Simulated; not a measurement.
# NaScTe2, r2SCAN: a self-consistent calculation at fixed positions

Program: an electronic-structure code (development build), plane waves with its own PAW datasets. The cell is strained, with displaced atoms. It was generated, and needn't be a real material.

## Input

Lengths are in Å, energies in eV and positions fractional. Keys for the starting density, mixing and convergence are left out.

```yaml
crystal:
  lattice:
    - [4.1324, 0.009381, -0.001203]
    - [-2.058076, 3.566047, 0.008893]
    - [-2.065633, 1.202589, 7.435805]
  atoms:
    - { symbol: Na, position: [0.049274, 0.885868, 0.973731] }
    - { symbol: Sc, position: [0.540501, 0.551637, 0.476586] }
    - { symbol: Te, position: [0.260141, 0.68513, 0.728362] }
    - { symbol: Te, position: [0.699335, 0.275128, 0.284974] }
kpoints:
  mp_grid: { grid: [5, 5, 3], shift: [0.0, 0.0, 0.0] }
magnetization:
  spin_polarized: false
scf:
  occupations: { method: tetrahedron }
  lower_state_search: "off"
hamiltonian:
  pseudopotentials: { kind: paw }
  xc: r2scan
basis:
  ecutwfc: 500
```

## Result

- Free energy: -17623.3627 eV per cell, -4405.8407 eV per atom (its zero depends on the PAW datasets)
- Valence electrons: 52
- k-points at the start of the run: 38
- Spin: not polarised

Electrons near each atom are the smooth valence density's integral over a sphere (radii in Å: Na 1.40, Sc 1.40, Te 1.40). The spheres may overlap, only waves up to 11 Å⁻¹ are summed, and the values aren't ionic charges.

| Atom | Electrons |
|---|---|
| Na 1 | 8.31 |
| Sc 2 | 9.58 |
| Te 3 | 14.28 |
| Te 4 | 14.39 |

Long-wave Fourier components of the smooth valence density, as its integral over the cell times exp(-iG·r), in electrons:

| h k l | d, Å | Re | Im |
|---|---|---|---|
| 0 0 1 | 7.432 | -6.54 | 0.23 |
| 0 0 2 | 3.716 | -7.09 | 6.21 |
| 1 0 0 | 3.539 | -4.24 | -0.86 |
| 1 -1 -1 | 3.526 | 8.61 | -5.42 |
| 0 1 0 | 3.523 | -7.37 | 6.15 |
| 1 0 -1 | 3.410 | -6.74 | -9.24 |
| 0 1 1 | 3.405 | -7.50 | 2.61 |
| 1 -1 0 | 3.397 | -8.18 | -5.55 |
| 1 0 1 | 3.017 | 31.8 | -0.02 |
| 1 -1 -2 | 3.010 | 20.1 | -6.76 |
| 0 1 -1 | 3.000 | 29.8 | 3.75 |
| 0 1 2 | 2.794 | 7.85 | 6.24 |
| 1 0 -2 | 2.791 | 9.12 | 1.17 |
| 1 -1 1 | 2.783 | -6.68 | -5.95 |

This state isn't known to be the ground state.
